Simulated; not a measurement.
# Pd2YbSi2, PBE +U: a self-consistent calculation at fixed positions

Program: an electronic-structure code (development build), plane waves with its own PAW datasets. The cell matches entry 1539165 of the Crystallography Open Database, at 1.047 times its volume per atom.

## Input

Lengths are in Å, energies in eV and positions fractional. Keys for the starting density, mixing and convergence are left out.

```yaml
crystal:
  lattice:
    - [0.0, 4.15288, 0.0]
    - [4.15288, 0.0, 0.0]
    - [2.07644, 2.07644, -5.002748]
  atoms:
    - { symbol: Pd, position: [0.75, 0.25, 0.5], spin: 1, spin_axis: [-0.64825, 0.68237, -0.33785] }
    - { symbol: Pd, position: [0.25, 0.75, 0.5], spin: 1, spin_axis: [-0.22717, 0.82315, -0.52041] }
    - { symbol: Yb, position: [0.0, 0.0, 0.0], spin: 1, spin_axis: [-0.21624, 0.03649, -0.97566] }
    - { symbol: Si, position: [0.375, 0.375, 0.25] }
    - { symbol: Si, position: [0.625, 0.625, 0.75] }
kpoints:
  mp_grid: { grid: [5, 5, 4], shift: [0.0, 0.0, 0.0] }
magnetization:
  noncollinear: true
  spin_orbit: false
scf:
  occupations: { method: fermi_dirac }
hamiltonian:
  pseudopotentials: { kind: paw }
  xc: pbe
  hubbard:
    sites: [{ species: Yb, l: f, u_eff: 2.35 }]
    projectors: all-electron-ortho-atomic
basis:
  ecutwfc: 420
```

## Result

- Free energy: -29016.1764 eV per cell, -5803.2353 eV per atom (its zero depends on the PAW datasets)
- Energy extrapolated to zero smearing: -29016.1172 eV per cell
- Valence electrons: 68
- k-points at the start of the run: 100
- Spin: spinor wavefunctions, with every site's spin moment under 0.01 μB

Electrons near each atom are the smooth valence density's integral over a sphere (radii in Å: Pd 1.40, Yb 1.40, Si 1.40). The spheres may overlap, only waves up to 11 Å⁻¹ are summed, and the values aren't ionic charges.

| Atom | Electrons |
|---|---|
| Pd 1 | 17.59 |
| Pd 2 | 17.59 |
| Yb 3 | 22.04 |
| Si 4 | 3.66 |
| Si 5 | 3.66 |

Eigenvalues of the Hubbard occupation matrices (spin and orbital together):

- Yb 3 4f: 0.98 0.98 0.98 0.98 0.98 0.98 0.98 0.98 0.99 0.99 0.99 0.99 0.99 0.99

Long-wave Fourier components of the smooth valence density, as its integral over the cell times exp(-iG·r), in electrons:

| h k l | d, Å | Re | Im |
|---|---|---|---|
| 0 0 1 | 5.003 | -9.98 | 0.00 |
| 0 1 0 | 3.836 | 16.0 | 0.00 |
| 0 1 1 | 3.836 | 16.0 | 0.00 |
| 1 0 0 | 3.836 | 16.0 | 0.00 |
| 1 0 1 | 3.836 | 16.0 | 0.00 |
| 1 1 1 | 2.937 | -4.66 | 0.00 |
| 1 -1 0 | 2.937 | -4.66 | 0.00 |
| 0 1 2 | 2.600 | 15.9 | 0.00 |
| 0 1 -1 | 2.600 | 15.9 | 0.00 |
| 1 0 2 | 2.600 | 15.9 | 0.00 |
| 1 0 -1 | 2.600 | 15.9 | 0.00 |
| 1 1 0 | 2.533 | 34.6 | 0.00 |
| 1 1 2 | 2.533 | 34.6 | 0.00 |
| 1 -1 1 | 2.533 | 34.6 | 0.00 |

This state isn't known to be the ground state.
